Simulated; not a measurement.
# O4Ag2Cu2, PBE +U: a self-consistent calculation at fixed positions

Program: an electronic-structure code (development build), plane waves with its own PAW datasets. The cell matches entry 1509289 of the Crystallography Open Database, at 0.984 times its volume per atom.

## Input

Lengths are in Å, energies in eV and positions fractional. Keys for the starting density, mixing and convergence are left out.

```yaml
crystal:
  lattice:
    - [6.04192161, 0.0, 0.0]
    - [4.82443801, -1.3966151, -5.55481679]
    - [4.82443801, 1.3966151, -5.55481679]
  atoms:
    - { symbol: O, position: [0.4952, 0.6505, 0.6505] }
    - { symbol: O, position: [0.9952, 0.1505, 0.1505] }
    - { symbol: O, position: [0.0048, 0.8495, 0.8495] }
    - { symbol: O, position: [0.5048, 0.3495, 0.3495] }
    - { symbol: Ag, position: [0.0, 0.0, 0.0] }
    - { symbol: Ag, position: [0.5, 0.5, 0.5] }
    - { symbol: Cu, position: [0.25, 0.25, 0.25] }
    - { symbol: Cu, position: [0.75, 0.75, 0.75] }
kpoints:
  mp_grid: { grid: [4, 7, 7], shift: [0.5, 0.5, 0.5] }
magnetization:
  spin_polarized: true
scf:
  occupations: { method: fermi_dirac }
hamiltonian:
  pseudopotentials: { kind: paw }
  xc: pbe
  hubbard: { projectors: atomic, sites: [{ species: Cu, l: d, u_eff: 2.59 }] }
basis:
  ecutwfc: 420
```

## Result

- Free energy: -30692.7622 eV per cell, -3836.5953 eV per atom (its zero depends on the PAW datasets)
- Energy extrapolated to zero smearing: -30692.7260 eV per cell
- Valence electrons: 100
- k-points at the start of the run: 56
- Spin: collinear, with every site's spin moment under 0.01 μB

Electrons near each atom are the smooth valence density's integral over a sphere (radii in Å: O 0.95, Ag 1.40, Cu 1.40). The spheres may overlap, only waves up to 11 Å⁻¹ are summed, and the values aren't ionic charges.

| Atom | Electrons |
|---|---|
| O 1 | 5.60 |
| O 2 | 5.60 |
| O 3 | 5.60 |
| O 4 | 5.60 |
| Ag 5 | 17.99 |
| Ag 6 | 17.99 |
| Cu 7 | 19.69 |
| Cu 8 | 19.69 |

Long-wave Fourier components of the smooth valence density, as its integral over the cell times exp(-iG·r), in electrons:

| h k l | d, Å | Re | Im |
|---|---|---|---|
| 0 1 1 | 5.555 | -8.28 | 0.00 |
| 2 2 2 | 2.951 | -18.1 | 0.00 |
| 2 1 1 | 2.873 | 48.2 | 0.00 |
| 0 2 2 | 2.777 | 38.2 | 0.00 |
| 1 0 1 | 2.512 | 4.69 | 0.00 |
| 1 1 0 | 2.512 | 4.69 | 0.00 |
| 1 1 2 | 2.415 | 32.8 | 0.00 |
| 1 2 1 | 2.415 | 32.8 | 0.00 |
| 2 3 3 | 2.402 | 58.2 | 0.00 |
| 2 0 0 | 2.281 | 8.76 | 0.00 |
| 1 0 -1 | 2.181 | 50.5 | 0.00 |
| 1 -1 0 | 2.181 | 50.5 | 0.00 |
| 1 3 2 | 2.002 | -6.01 | 0.00 |
| 1 2 3 | 2.002 | -6.01 | 0.00 |

This state isn't known to be the ground state.
